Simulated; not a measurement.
# SiH4, r2SCAN: a self-consistent calculation at fixed positions

Program: an electronic-structure code (development build), plane waves with its own PAW datasets. The system is an isolated atom, molecule or cluster in a periodic box.

## Input

Lengths are in Å, energies in eV and positions fractional. Keys for the starting density, mixing and convergence are left out.

```yaml
crystal:
  lattice:
    - [12.5546, 0.0, 0.0]
    - [0.0, 12.421, 0.0]
    - [0.0, 0.0, 12.680737]
  atoms:
    - { symbol: Si, position: [0.477611951, 0.47044527, 0.504337745] }
    - { symbol: H, position: [0.586421792, 0.449951082, 0.524407058] }
    - { symbol: H, position: [0.413578208, 0.433315083, 0.590535715] }
    - { symbol: H, position: [0.444632875, 0.418026666, 0.409464285] }
    - { symbol: H, position: [0.463643673, 0.581973334, 0.490948873] }
kpoints:
  mp_grid: { grid: [1, 1, 1], shift: [0.0, 0.0, 0.0] }
magnetization:
  spin_polarized: false
scf:
  occupations: { method: fermi_dirac, width: 0.0221 }
  lower_state_search: "off"
hamiltonian:
  pseudopotentials: { kind: paw }
  xc: r2scan
basis:
  ecutwfc: 500
```

## Result

- Free energy: -702.6307 eV per cell, -140.5261 eV per atom (its zero depends on the PAW datasets)
- Energy extrapolated to zero smearing: -702.6307 eV per cell
- Valence electrons: 8
- k-points at the start of the run: 1
- Spin: not polarised

Electrons near each atom are the smooth valence density's integral over a sphere (radii in Å: Si 1.40, H 0.66). The spheres may overlap, only waves up to 11 Å⁻¹ are summed, and the values aren't ionic charges.

| Atom | Electrons |
|---|---|
| Si 1 | 4.29 |
| H 2 | 0.77 |
| H 3 | 0.76 |
| H 4 | 0.76 |
| H 5 | 0.78 |

Long-wave Fourier components of the smooth valence density, as its integral over the cell times exp(-iG·r), in electrons:

| h k l | d, Å | Re | Im |
|---|---|---|---|
| 0 0 1 | 12.681 | -7.31 | 0.19 |
| 1 0 0 | 12.555 | -7.22 | -1.08 |
| 0 1 0 | 12.421 | -7.16 | -1.39 |
| 1 0 1 | 8.922 | 6.62 | 0.79 |
| 1 0 -1 | 8.922 | 6.59 | 1.02 |
| 0 1 1 | 8.873 | 6.60 | 0.97 |
| 0 1 -1 | 8.873 | 6.51 | 1.39 |
| 1 1 0 | 8.830 | 6.28 | 2.13 |
| 1 -1 0 | 8.830 | 6.66 | -0.27 |
| 1 1 1 | 7.246 | -5.84 | -1.66 |
| 1 1 -1 | 7.246 | -5.76 | -1.91 |
| 1 -1 1 | 7.246 | -6.05 | 0.38 |
| 1 -1 -1 | 7.246 | -6.05 | 0.10 |
| 0 0 2 | 6.340 | 5.55 | -0.34 |

This state isn't known to be the ground state.
